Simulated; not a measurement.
# Pb2Bi2Cl2O4, a composed functional: a self-consistent calculation at fixed positions

Program: an electronic-structure code (development build), plane waves with its own PAW datasets. The cell is strained, with displaced atoms. It was generated, and needn't be a real material.

## Input

Lengths are in Å, energies in eV and positions fractional. Keys for the starting density, mixing and convergence are left out.

```yaml
crystal:
  lattice:
    - [-5.511078, -0.031217, 0.021305]
    - [-0.030928, -5.611439, -0.025093]
    - [2.732016, 0.043571, 6.127715]
  atoms:
    - { symbol: Pb, position: [0.39105, 0.754767, 0.76539] }
    - { symbol: Pb, position: [0.618533, 0.241475, 0.2262] }
    - { symbol: Bi, position: [0.087156, 0.754389, 0.183783] }
    - { symbol: Bi, position: [0.909241, 0.249765, 0.812726] }
    - { symbol: Cl, position: [0.750242, 0.757719, 0.487687] }
    - { symbol: Cl, position: [0.247343, 0.250059, 0.501302] }
    - { symbol: O, position: [0.745835, 0.99822, 0.997116] }
    - { symbol: O, position: [0.244985, 0.502413, 0.996026] }
    - { symbol: O, position: [0.249486, 0.998838, 0.998569] }
    - { symbol: O, position: [0.747572, 0.496101, 0.004794] }
kpoints:
  mp_grid: { grid: [2, 2, 2], shift: [0, 0, 0] }
magnetization:
  spin_polarized: false
scf:
  occupations: { method: cold, width: 0.0248 }
hamiltonian:
  pseudopotentials: { kind: paw }
  xc: { exchange: pbesol, correlation: pbesol, exx: { coeff: 0.154 } }
basis:
  ecutwfc: 420
```

## Result

The hybrid ran on the mesh above. Its free energy and density were then corrected to a 4×3×3 mesh, by adding the change that a PBEsol run showed between the two meshes.

- Free energy: -52479.0685 eV per cell, -5247.9069 eV per atom (its zero depends on the PAW datasets)
- Valence electrons: 96
- k-points at the start of the run: 8
- Spin: not polarised

Electrons near each atom are the smooth valence density's integral over a sphere (radii in Å: Pb 1.40, Bi 1.40, Cl 1.28, O 0.95). The spheres may overlap, only waves up to 11 Å⁻¹ are summed, and the values aren't ionic charges.

| Atom | Electrons |
|---|---|
| Pb 1 | 11.85 |
| Pb 2 | 11.88 |
| Bi 3 | 12.66 |
| Bi 4 | 12.65 |
| Cl 5 | 6.19 |
| Cl 6 | 6.19 |
| O 7 | 5.65 |
| O 8 | 5.62 |
| O 9 | 5.63 |
| O 10 | 5.63 |

Long-wave Fourier components of the smooth valence density, as its integral over the cell times exp(-iG·r), in electrons:

| h k l | d, Å | Re | Im |
|---|---|---|---|
| 0 0 1 | 6.138 | 23.2 | -0.12 |
| 0 1 0 | 5.611 | 1.54 | 0.05 |
| 1 0 0 | 5.042 | 3.12 | 0.69 |
| 1 0 -1 | 5.013 | 1.87 | 0.89 |
| 0 1 -1 | 4.160 | -0.03 | 0.08 |
| 0 1 1 | 4.123 | -0.05 | -0.54 |
| 1 1 -1 | 3.764 | -14.0 | 0.23 |
| 1 1 0 | 3.763 | 12.6 | -0.06 |
| 1 -1 0 | 3.738 | -13.6 | 0.55 |
| 1 -1 -1 | 3.713 | 13.5 | -0.61 |
| 1 0 1 | 3.298 | 6.93 | -0.08 |
| 1 0 -2 | 3.273 | 6.13 | -0.80 |
| 0 0 2 | 3.069 | -0.36 | -0.32 |
| 1 1 -2 | 2.845 | -31.5 | 1.68 |

This state isn't known to be the ground state.
